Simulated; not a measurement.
# La2Cu8P6, PBEsol: a self-consistent calculation at fixed positions

Program: an electronic-structure code (development build), plane waves with its own PAW datasets. The cell is strained, with displaced atoms. It was generated, and needn't be a real material.

## Input

Lengths are in Å, energies in eV and positions fractional. Keys for the starting density, mixing and convergence are left out.

```yaml
crystal:
  lattice:
    - [5.945937, -0.018068, -0.029953]
    - [-0.018068, 5.952344, 0.106292]
    - [-0.038052, 0.135029, 7.467793]
  atoms:
    - { symbol: La, position: [0.242903, 0.255316, 0.013559] }
    - { symbol: La, position: [0.714375, 0.785453, 0.974019] }
    - { symbol: Cu, position: [0.486993, 0.021519, 0.65324] }
    - { symbol: Cu, position: [0.522965, 0.493393, 0.658674] }
    - { symbol: Cu, position: [0.001608, 0.50227, 0.687479] }
    - { symbol: Cu, position: [0.994373, 0.021158, 0.680206] }
    - { symbol: Cu, position: [0.98935, 0.958016, 0.334899] }
    - { symbol: Cu, position: [0.96969, 0.467918, 0.329353] }
    - { symbol: Cu, position: [0.499152, 0.517526, 0.306637] }
    - { symbol: Cu, position: [0.489657, 0.020043, 0.337816] }
    - { symbol: P, position: [0.767147, 0.24186, 0.833] }
    - { symbol: P, position: [0.250128, 0.767029, 0.85346] }
    - { symbol: P, position: [0.232893, 0.755943, 0.179254] }
    - { symbol: P, position: [0.760971, 0.244161, 0.158182] }
    - { symbol: P, position: [0.244204, 0.259801, 0.461945] }
    - { symbol: P, position: [0.755579, 0.787011, 0.55132] }
kpoints:
  mp_grid: { grid: [3, 3, 3], shift: [0.5, 0.5, 0.5] }
magnetization:
  spin_polarized: false
scf:
  occupations: { method: fermi_dirac }
  lower_state_search: "off"
hamiltonian:
  pseudopotentials: { kind: paw }
  xc: pbesol
basis:
  ecutwfc: 420
```

## Result

- Free energy: -69479.5009 eV per cell, -4342.4688 eV per atom (its zero depends on the PAW datasets)
- Energy extrapolated to zero smearing: -69479.4356 eV per cell
- Valence electrons: 204
- k-points at the start of the run: 14
- Spin: not polarised

Electrons near each atom are the smooth valence density's integral over a sphere (radii in Å: La 1.40, Cu 1.40, P 1.39). The spheres may overlap, only waves up to 11 Å⁻¹ are summed, and the values aren't ionic charges.

| Atom | Electrons |
|---|---|
| La 1 | 8.22 |
| La 2 | 8.29 |
| Cu 3 | 18.77 |
| Cu 4 | 18.56 |
| Cu 5 | 18.63 |
| Cu 6 | 18.89 |
| Cu 7 | 18.74 |
| Cu 8 | 18.71 |
| Cu 9 | 18.62 |
| Cu 10 | 18.72 |
| P 11 | 4.76 |
| P 12 | 4.59 |
| P 13 | 4.71 |
| P 14 | 4.69 |
| P 15 | 4.76 |
| P 16 | 4.79 |

Long-wave Fourier components of the smooth valence density, as its integral over the cell times exp(-iG·r), in electrons:

| h k l | d, Å | Re | Im |
|---|---|---|---|
| 0 0 1 | 7.464 | -49.7 | 0.03 |
| 0 1 0 | 5.949 | 2.52 | -4.68 |
| 1 0 0 | 5.946 | -0.20 | 4.62 |
| 0 1 1 | 4.736 | -1.25 | 4.14 |
| 1 0 -1 | 4.673 | 4.82 | -5.99 |
| 1 0 1 | 4.628 | -0.20 | 1.32 |
| 0 1 -1 | 4.573 | -5.10 | 0.42 |
| 1 -1 0 | 4.218 | 5.80 | -3.92 |
| 1 1 0 | 4.193 | -6.40 | -3.25 |
| 0 0 2 | 3.732 | -58.4 | -0.16 |
| 1 -1 -1 | 3.724 | 3.47 | 7.33 |
| 1 1 1 | 3.685 | 1.67 | -1.99 |
| 1 1 -1 | 3.628 | 1.00 | 2.51 |
| 1 -1 1 | 3.622 | 1.17 | 6.49 |

This state isn't known to be the ground state.
